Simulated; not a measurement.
# SeRb2H6, r2SCAN: a self-consistent calculation at fixed positions

Program: an electronic-structure code (development build), plane waves with its own PAW datasets. The cell is a known structure type with other elements put in, then strained and with its atoms displaced. It was generated, and needn't be a real material.

## Input

Lengths are in Å, energies in eV and positions fractional. Keys for the starting density, mixing and convergence are left out.

```yaml
crystal:
  lattice:
    - [-0.00786, 3.993845, 4.220356]
    - [4.344533, -0.128184, 4.34068]
    - [4.280595, 4.050231, -0.064246]
  atoms:
    - { symbol: Se, position: [0.001541, 0.99078, 0.997056] }
    - { symbol: Rb, position: [0.246236, 0.239021, 0.265193] }
    - { symbol: Rb, position: [0.732634, 0.757387, 0.749494] }
    - { symbol: H, position: [0.774504, 0.23032, 0.241431] }
    - { symbol: H, position: [0.236638, 0.756314, 0.237476] }
    - { symbol: H, position: [0.250716, 0.751978, 0.773894] }
    - { symbol: H, position: [0.756811, 0.24584, 0.748652] }
    - { symbol: H, position: [0.233056, 0.247, 0.757372] }
    - { symbol: H, position: [0.766705, 0.771242, 0.222165] }
kpoints:
  mp_grid: { grid: [4, 4, 4], shift: [0.0, 0.0, 0.0] }
magnetization:
  spin_polarized: false
scf:
  occupations: { method: fermi_dirac, width: 0.0158 }
  lower_state_search: "off"
hamiltonian:
  pseudopotentials: { kind: paw }
  xc: r2scan
basis:
  ecutwfc: 500
```

## Result

- Free energy: -12126.8703 eV per cell, -1347.4300 eV per atom (its zero depends on the PAW datasets)
- Energy extrapolated to zero smearing: -12126.8703 eV per cell
- Valence electrons: 40
- k-points at the start of the run: 36
- Spin: not polarised

Electrons near each atom are the smooth valence density's integral over a sphere (radii in Å: Se 1.40, Rb 1.40, H 0.66). The spheres may overlap, only waves up to 11 Å⁻¹ are summed, and the values aren't ionic charges.

| Atom | Electrons |
|---|---|
| Se 1 | 14.71 |
| Rb 2 | 7.47 |
| Rb 3 | 7.47 |
| H 4 | 0.57 |
| H 5 | 0.58 |
| H 6 | 0.57 |
| H 7 | 0.57 |
| H 8 | 0.57 |
| H 9 | 0.58 |

Long-wave Fourier components of the smooth valence density, as its integral over the cell times exp(-iG·r), in electrons:

| h k l | d, Å | Re | Im |
|---|---|---|---|
| 0 1 0 | 5.011 | 14.5 | 0.69 |
| 0 0 1 | 4.912 | 13.2 | 0.33 |
| 1 0 0 | 4.823 | 13.2 | -0.17 |
| 1 1 1 | 4.808 | 14.1 | 0.85 |
| 0 1 1 | 4.316 | 2.87 | 1.46 |
| 1 1 0 | 4.309 | 2.93 | -0.21 |
| 1 0 1 | 4.083 | 3.04 | -0.34 |
| 1 2 1 | 3.068 | 18.0 | 1.88 |
| 0 1 -1 | 3.031 | 17.8 | 1.29 |
| 1 0 -1 | 3.031 | 17.8 | 0.74 |
| 1 -1 0 | 2.991 | 17.6 | -0.04 |
| 1 1 2 | 2.942 | 17.3 | 0.90 |
| 2 1 1 | 2.901 | 17.1 | 1.05 |
| 1 2 0 | 2.632 | 8.99 | 1.04 |

This state isn't known to be the ground state.
